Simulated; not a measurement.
# Te6MoAu, PBE: a self-consistent calculation at fixed positions

Program: an electronic-structure code (development build), plane waves with its own PAW datasets. The cell is a known structure type with other elements put in, at an estimated volume. It was generated, and needn't be a real material.

## Input

Lengths are in Å, energies in eV and positions fractional. Keys for the starting density, mixing and convergence are left out.

```yaml
crystal:
  lattice:
    - [0.0, 5.334477, 5.334477]
    - [5.334477, 0.0, 5.334477]
    - [5.334477, 5.334477, 0.0]
  atoms:
    - { symbol: Te, position: [0.788, 0.212, 0.212] }
    - { symbol: Te, position: [0.212, 0.788, 0.212] }
    - { symbol: Te, position: [0.212, 0.788, 0.788] }
    - { symbol: Te, position: [0.788, 0.212, 0.788] }
    - { symbol: Te, position: [0.212, 0.212, 0.788] }
    - { symbol: Te, position: [0.788, 0.788, 0.212] }
    - { symbol: Mo, position: [0.0, 0.0, 0.0] }
    - { symbol: Au, position: [0.5, 0.5, 0.5] }
kpoints:
  mp_grid: { grid: [3, 3, 3], shift: [0.0, 0.0, 0.0] }
magnetization:
  spin_polarized: false
scf:
  occupations: { method: fermi_dirac }
  lower_state_search: "off"
hamiltonian:
  pseudopotentials: { kind: paw }
  xc: pbe
basis:
  ecutwfc: 420
```

## Result

- Free energy: -59970.9229 eV per cell, -7496.3654 eV per atom (its zero depends on the PAW datasets)
- Energy extrapolated to zero smearing: -59970.6856 eV per cell
- Valence electrons: 129
- k-points at the start of the run: 4
- Spin: not polarised

Electrons near each atom are the smooth valence density's integral over a sphere (radii in Å: Te 1.40, Mo 1.40, Au 1.40). The spheres may overlap, only waves up to 11 Å⁻¹ are summed, and the values aren't ionic charges.

| Atom | Electrons |
|---|---|
| Te 1 | 14.28 |
| Te 2 | 14.28 |
| Te 3 | 14.28 |
| Te 4 | 14.28 |
| Te 5 | 14.28 |
| Te 6 | 14.28 |
| Mo 7 | 14.78 |
| Au 8 | 17.64 |

Long-wave Fourier components of the smooth valence density, as its integral over the cell times exp(-iG·r), in electrons:

| h k l | d, Å | Re | Im |
|---|---|---|---|
| 0 0 1 | 6.160 | 14.8 | 0.00 |
| 0 1 0 | 6.160 | 14.8 | 0.00 |
| 1 0 0 | 6.160 | 14.8 | 0.00 |
| 1 1 1 | 6.160 | 14.8 | 0.00 |
| 0 1 1 | 5.335 | 56.8 | 0.00 |
| 1 0 1 | 5.335 | 56.8 | 0.00 |
| 1 1 0 | 5.335 | 56.8 | 0.00 |
| 0 1 -1 | 3.772 | 6.24 | 0.00 |
| 1 0 -1 | 3.772 | 6.24 | 0.00 |
| 1 1 2 | 3.772 | 6.24 | 0.00 |
| 1 2 1 | 3.772 | 6.24 | 0.00 |
| 1 -1 0 | 3.772 | 6.24 | 0.00 |
| 2 1 1 | 3.772 | 6.24 | 0.00 |
| 0 1 2 | 3.217 | -7.54 | 0.00 |

This state isn't known to be the ground state.
